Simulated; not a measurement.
# ZnCu2, LDA: a self-consistent calculation at fixed positions

Program: an electronic-structure code (development build), plane waves with its own PAW datasets. The cell is a crystal's, with a point defect. It was generated, and needn't be a real material.

## Input

Lengths are in Å, energies in eV and positions fractional. Keys for the starting density, mixing and convergence are left out.

```yaml
crystal:
  lattice:
    - [-0.0004, 3.098346, 3.09973]
    - [3.099258, -0.000282, 3.099612]
    - [3.098601, 3.097572, 0.000375]
  atoms:
    - { symbol: Zn, position: [0.473731, 0.519164, 0.519381] }
    - { symbol: Cu, position: [0.238255, 0.265964, 0.232007], spin: 1, spin_axis: [0.5346, 0.80168, 0.2674] }
    - { symbol: Cu, position: [0.723879, 0.777673, 0.747256], spin: 1, spin_axis: [-0.81658, -0.40815, 0.40818] }
kpoints:
  mp_grid: { grid: [5, 5, 5], shift: [0.0, 0.0, 0.0] }
magnetization:
  noncollinear: true
  spin_orbit: false
scf:
  occupations: { method: gaussian, width: 0.0168 }
hamiltonian:
  pseudopotentials: { kind: paw }
  xc: lda
basis:
  ecutwfc: 420
```

## Result

- Free energy: -16355.2932 eV per cell, -5451.7644 eV per atom (its zero depends on the PAW datasets)
- Energy extrapolated to zero smearing: -16355.2929 eV per cell
- Valence electrons: 50
- k-points at the start of the run: 63
- Spin: spinor wavefunctions, with every site's spin moment under 0.01 μB

Electrons near each atom are the smooth valence density's integral over a sphere (radii in Å: Zn 1.40, Cu 1.40). The spheres may overlap, only waves up to 11 Å⁻¹ are summed, and the values aren't ionic charges.

| Atom | Electrons |
|---|---|
| Zn 1 | 11.09 |
| Cu 2 | 18.19 |
| Cu 3 | 18.18 |

Long-wave Fourier components of the smooth valence density, as its integral over the cell times exp(-iG·r), in electrons:

| h k l | d, Å | Re | Im |
|---|---|---|---|
| 1 0 0 | 3.579 | -10.4 | -1.67 |
| 0 1 0 | 3.579 | -7.93 | 0.94 |
| 1 1 1 | 3.578 | -10.4 | 0.66 |
| 0 0 1 | 3.578 | -7.57 | 1.22 |
| 1 1 0 | 3.099 | -20.9 | 0.92 |
| 0 1 1 | 3.099 | -21.0 | 0.04 |
| 1 0 1 | 3.098 | -20.4 | -5.04 |
| 1 2 1 | 2.192 | 30.9 | -3.53 |
| 1 0 -1 | 2.191 | 30.8 | 3.24 |
| 1 -1 0 | 2.191 | 30.1 | 8.08 |
| 2 1 1 | 2.191 | 30.9 | 4.63 |
| 0 1 -1 | 2.191 | 30.7 | -4.88 |
| 1 1 2 | 2.191 | 30.8 | 1.37 |
| 2 1 0 | 1.869 | -4.70 | -1.14 |

This state isn't known to be the ground state.
